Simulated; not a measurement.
# B2Lu, RPBE with spin-orbit coupling: a self-consistent calculation at fixed positions

Program: an electronic-structure code (development build), plane waves with its own PAW datasets. The cell is strained, with displaced atoms. It was generated, and needn't be a real material.

## Input

Lengths are in Å, energies in eV and positions fractional. Keys for the starting density, mixing and convergence are left out.

```yaml
crystal:
  lattice:
    - [3.341731, -0.028219, -0.053176]
    - [-1.695304, 2.793722, 0.050013]
    - [-0.060747, 0.0309, 3.829824]
  atoms:
    - { symbol: B, position: [0.332204, 0.657093, 0.496908] }
    - { symbol: B, position: [0.710148, 0.310963, 0.463515] }
    - { symbol: Lu, position: [0.973451, 0.9276, 0.981153] }
kpoints:
  mp_grid: { grid: [6, 6, 5], shift: [0.5, 0.5, 0.5] }
magnetization:
  noncollinear: true
  spin_orbit: true
scf:
  occupations: { method: fermi_dirac }
hamiltonian:
  pseudopotentials: { kind: paw_fr }
  xc: rpbe
basis:
  ecutwfc: 420
```

## Result

- Free energy: -15077.5080 eV per cell, -5025.8360 eV per atom (its zero depends on the PAW datasets)
- Energy extrapolated to zero smearing: -15077.4871 eV per cell
- Valence electrons: 31
- k-points at the start of the run: 90
- Spin: spinor wavefunctions, with every site's spin moment under 0.01 μB

Electrons near each atom are the smooth valence density's integral over a sphere (radii in Å: B 1.15, Lu 1.40). The spheres may overlap, only waves up to 11 Å⁻¹ are summed, and the values aren't ionic charges.

| Atom | Electrons |
|---|---|
| B 1 | 2.99 |
| B 2 | 3.01 |
| Lu 3 | 23.11 |

Long-wave Fourier components of the smooth valence density, as the integral over the cell of the density times exp(-iG·r), in electrons:

| h k l | d, Å | Re | Im |
|---|---|---|---|
| 0 0 1 | 3.828 | 15.6 | 1.83 |
| 1 -1 0 | 2.885 | 14.4 | -4.37 |
| 1 0 0 | 2.842 | 15.4 | 2.91 |
| 0 1 0 | 2.779 | 13.6 | 7.10 |
| 1 -1 -1 | 2.344 | 14.5 | -6.18 |
| 1 0 -1 | 2.302 | 14.7 | 0.58 |
| 0 1 1 | 2.266 | 12.4 | 7.76 |
| 1 -1 1 | 2.265 | 14.7 | -2.47 |
| 1 0 1 | 2.262 | 14.2 | 3.94 |
| 0 1 -1 | 2.232 | 13.9 | 4.55 |
| 0 0 2 | 1.914 | 12.3 | 2.98 |
| 2 -1 0 | 1.670 | 10.3 | -1.32 |
| 1 -2 0 | 1.632 | 7.40 | -6.66 |
| 1 -1 -2 | 1.622 | 8.18 | -4.75 |

This state isn't known to be the ground state.
